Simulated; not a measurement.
# Nb3N3, r2SCAN: a self-consistent calculation at fixed positions

Program: an electronic-structure code (development build), plane waves with its own PAW datasets. The cell is a known structure type with other elements put in, then strained and with its atoms displaced. It was generated, and needn't be a real material. It carries a charge of -1 e.

## Input

Lengths are in Å, energies in eV and positions fractional. Keys for the starting density, mixing and convergence are left out.

```yaml
crystal:
  lattice:
    - [5.050641, 0.02488, 0.055543]
    - [-2.503774, 4.431857, -0.054924]
    - [0.031117, -0.017565, 2.84219]
  atoms:
    - { symbol: Nb, position: [0.319245, 0.660574, 0.519532] }
    - { symbol: Nb, position: [0.660472, 0.331281, 0.512191] }
    - { symbol: Nb, position: [0.991123, 0.993293, 0.006518] }
    - { symbol: "N", position: [0.387982, 0.020977, 0.012744] }
    - { symbol: "N", position: [0.610975, 0.603665, 0.03268] }
    - { symbol: "N", position: [0.976308, 0.390336, 0.988055] }
kpoints:
  mp_grid: { grid: [4, 4, 6], shift: [0.5, 0.0, 0.0] }
magnetization:
  spin_polarized: false
scf:
  occupations: { method: fermi_dirac, width: 0.0379 }
  lower_state_search: "off"
hamiltonian:
  pseudopotentials: { kind: paw }
  xc: r2scan
total_charge: -1
basis:
  ecutwfc: 500
```

## Result

- Free energy: -14831.8151 eV per cell, -2471.9692 eV per atom (its zero depends on the PAW datasets)
- Energy extrapolated to zero smearing: -14831.8105 eV per cell
- Valence electrons: 55
- k-points at the start of the run: 48
- Spin: not polarised

Electrons near each atom are the smooth valence density's integral over a sphere (radii in Å: Nb 1.40, N 1.02). The spheres may overlap, only waves up to 11 Å⁻¹ are summed, and the values aren't ionic charges.

| Atom | Electrons |
|---|---|
| Nb 1 | 12.09 |
| Nb 2 | 12.48 |
| Nb 3 | 12.21 |
| N 4 | 5.33 |
| N 5 | 5.33 |
| N 6 | 5.34 |

Long-wave Fourier components of the smooth valence density, as the integral over the cell of the density times exp(-iG·r), in electrons:

| h k l | d, Å | Re | Im |
|---|---|---|---|
| 0 1 0 | 4.444 | -2.57 | -0.53 |
| 1 0 0 | 4.409 | -1.78 | 0.56 |
| 1 -1 0 | 4.372 | -2.32 | -1.38 |
| 0 0 1 | 2.841 | 3.22 | 0.34 |
| 1 1 0 | 2.567 | 13.0 | -5.20 |
| 1 -2 0 | 2.544 | 13.6 | -6.95 |
| 2 -1 0 | 2.525 | 11.7 | 7.55 |
| 1 -1 1 | 2.410 | 8.26 | -1.84 |
| 0 1 -1 | 2.408 | 8.41 | 0.55 |
| 1 0 1 | 2.403 | 8.86 | 1.08 |
| 0 1 1 | 2.381 | 8.80 | -0.78 |
| 1 0 -1 | 2.374 | 7.80 | 0.77 |
| 1 -1 -1 | 2.356 | 8.89 | 0.84 |
| 0 2 0 | 2.222 | 3.84 | -0.46 |

This state isn't known to be the ground state.
